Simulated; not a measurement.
# NiTlS2, PBE: a self-consistent calculation at fixed positions

Program: an electronic-structure code (development build), plane waves with its own PAW datasets. The cell is a known structure type with other elements put in, at an estimated volume. It was generated, and needn't be a real material.

## Input

Lengths are in Å, energies in eV and positions fractional. Keys for the starting density, mixing and convergence are left out.

```yaml
crystal:
  lattice:
    - [1.73534413, 3.00570173, 0.0]
    - [-1.73534413, 3.00570173, 0.0]
    - [0.0, 0.0, 6.48433121]
  atoms:
    - { symbol: Ni, position: [0.0, 0.0, 0.0], spin: 2, spin_axis: [1.0, 0.0, 0.0] }
    - { symbol: Tl, position: [0.0, 0.0, 0.5] }
    - { symbol: S, position: [0.3333, 0.3334, 0.245] }
    - { symbol: S, position: [0.6667, 0.6666, 0.755] }
kpoints:
  mp_grid: { grid: [6, 6, 3], shift: [0.0, 0.0, 0.5] }
magnetization:
  noncollinear: true
  spin_orbit: false
  spin_spiral: { q: [0.0, 0.0, 0.0] }
scf:
  occupations: { method: methfessel_paxton, width: 0.0565 }
hamiltonian:
  pseudopotentials: { kind: paw }
  xc: pbe
basis:
  ecutwfc: 420
```

## Result

- Free energy: -19086.8503 eV per cell, -4771.7126 eV per atom (its zero depends on the PAW datasets)
- Energy extrapolated to zero smearing: -19086.8504 eV per cell
- Valence electrons: 43
- k-points at the start of the run: 34
- Spin: spinor wavefunctions

Electrons near each atom are the smooth valence density's integral over a sphere (radii in Å: Ni 1.38, Tl 1.40, S 1.32). The spheres may overlap, only waves up to 11 Å⁻¹ are summed, and the values aren't ionic charges. The spin moments are the program's own, under a smooth weight round each atom that overlaps its neighbours', so an atom can show some of a neighbour's spin and they needn't add up to the total. Each is in the spiral's frame at its atom.

| Atom | Electrons | Spin moment (x, y, z), μB |
|---|---|---|
| Ni 1 | 17.24 | 0.88, 0.00, 0.00 |
| Tl 2 | 11.49 | -0.01, 0.00, 0.00 |
| S 3 | 5.43 | 0.07, 0.00, 0.00 |
| S 4 | 5.43 | 0.07, 0.00, 0.00 |

Long-wave Fourier components of the smooth valence density, as its integral over the cell times exp(-iG·r), in electrons:

| h k l | d, Å | Re | Im |
|---|---|---|---|
| 0 0 1 | 6.484 | 6.04 | 0.00 |
| 0 0 2 | 3.242 | 15.5 | 0.00 |
| 0 1 0 | 3.006 | 17.9 | 0.00 |
| 1 0 0 | 3.006 | 17.9 | 0.00 |
| 1 1 0 | 3.006 | 17.9 | 0.00 |
| 0 1 1 | 2.727 | 2.89 | 0.00 |
| 0 1 -1 | 2.727 | 10.4 | 0.00 |
| 1 0 1 | 2.727 | 2.89 | 0.00 |
| 1 0 -1 | 2.727 | 10.4 | 0.00 |
| 1 1 1 | 2.727 | 10.4 | 0.00 |
| 1 1 -1 | 2.727 | 2.89 | 0.00 |
| 0 1 2 | 2.204 | 17.1 | 0.00 |
| 0 1 -2 | 2.204 | 17.1 | 0.00 |
| 1 0 2 | 2.204 | 17.1 | 0.00 |

This state isn't known to be the ground state.
